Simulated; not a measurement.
# Co2Sc2O4, a composed functional: a self-consistent calculation at fixed positions

Program: an electronic-structure code (development build), plane waves with its own PAW datasets. The cell is a known structure type with other elements put in, at an estimated volume. It was generated, and needn't be a real material.

## Input

Lengths are in Å, energies in eV and positions fractional. Keys for the starting density, mixing and convergence are left out.

```yaml
crystal:
  lattice:
    - [3.15836263, 0.0, 0.0]
    - [-1.57918182, 2.73522482, 0.0]
    - [0.0, 0.0, 11.20348329]
  atoms:
    - { symbol: Co, position: [0.3333, 0.6667, 0.25] }
    - { symbol: Co, position: [0.6666, 0.3333, 0.75] }
    - { symbol: Sc, position: [0.0, 0.0, 0.0] }
    - { symbol: Sc, position: [0.0, 0.0, 0.5] }
    - { symbol: O, position: [0.3333, 0.6667, 0.08941] }
    - { symbol: O, position: [0.6666, 0.3333, 0.58941] }
    - { symbol: O, position: [0.3333, 0.6667, 0.41059] }
    - { symbol: O, position: [0.6667, 0.3334, 0.91059] }
kpoints:
  mp_grid: { grid: [4, 4, 1], shift: [0, 0, 0] }
magnetization:
  spin_polarized: false
scf:
  occupations: { method: gaussian, width: 0.1464 }
hamiltonian:
  pseudopotentials: { kind: paw }
  xc:
    exchange: hjs_pbesol
    correlation: pbesol
    exx: { coeff: 0.255, omega: 0.205 }
basis:
  ecutwfc: 420
```

## Result

The hybrid ran on the mesh above. Its free energy and density were then corrected to a 7×7×2 mesh, by adding the change that a PBEsol run showed between the two meshes.

- Free energy: -16696.0016 eV per cell, -2087.0002 eV per atom (its zero depends on the PAW datasets)
- Valence electrons: 80
- k-points at the start of the run: 10
- Spin: not polarised

Electrons near each atom are the smooth valence density's integral over a sphere (radii in Å: Co 1.39, Sc 1.40, O 0.95). The spheres may overlap, only waves up to 11 Å⁻¹ are summed, and the values aren't ionic charges.

| Atom | Electrons |
|---|---|
| Co 1 | 17.01 |
| Co 2 | 17.01 |
| Sc 3 | 10.18 |
| Sc 4 | 10.18 |
| O 5 | 5.85 |
| O 6 | 5.85 |
| O 7 | 5.85 |
| O 8 | 5.85 |

Long-wave Fourier components of the smooth valence density, as its integral over the cell times exp(-iG·r), in electrons:

| h k l | d, Å | Re | Im |
|---|---|---|---|
| 0 0 2 | 5.602 | -3.02 | 0.00 |
| 0 0 4 | 2.801 | 25.3 | 0.00 |
| 0 1 0 | 2.735 | -8.91 | 0.00 |
| 1 -1 0 | 2.735 | -8.91 | 0.01 |
| 1 0 0 | 2.735 | -8.91 | 0.01 |
| 0 1 1 | 2.657 | 28.0 | 0.00 |
| 0 1 -1 | 2.657 | -28.0 | 0.00 |
| 1 -1 1 | 2.657 | 28.0 | 0.02 |
| 1 -1 -1 | 2.657 | -28.0 | -0.02 |
| 1 0 1 | 2.657 | -27.9 | -0.01 |
| 1 0 -1 | 2.657 | 28.0 | 0.02 |
| 0 1 2 | 2.458 | 18.2 | 0.00 |
| 0 1 -2 | 2.458 | 18.2 | 0.00 |
| 1 -1 2 | 2.458 | 18.2 | -0.02 |

This state isn't known to be the ground state.
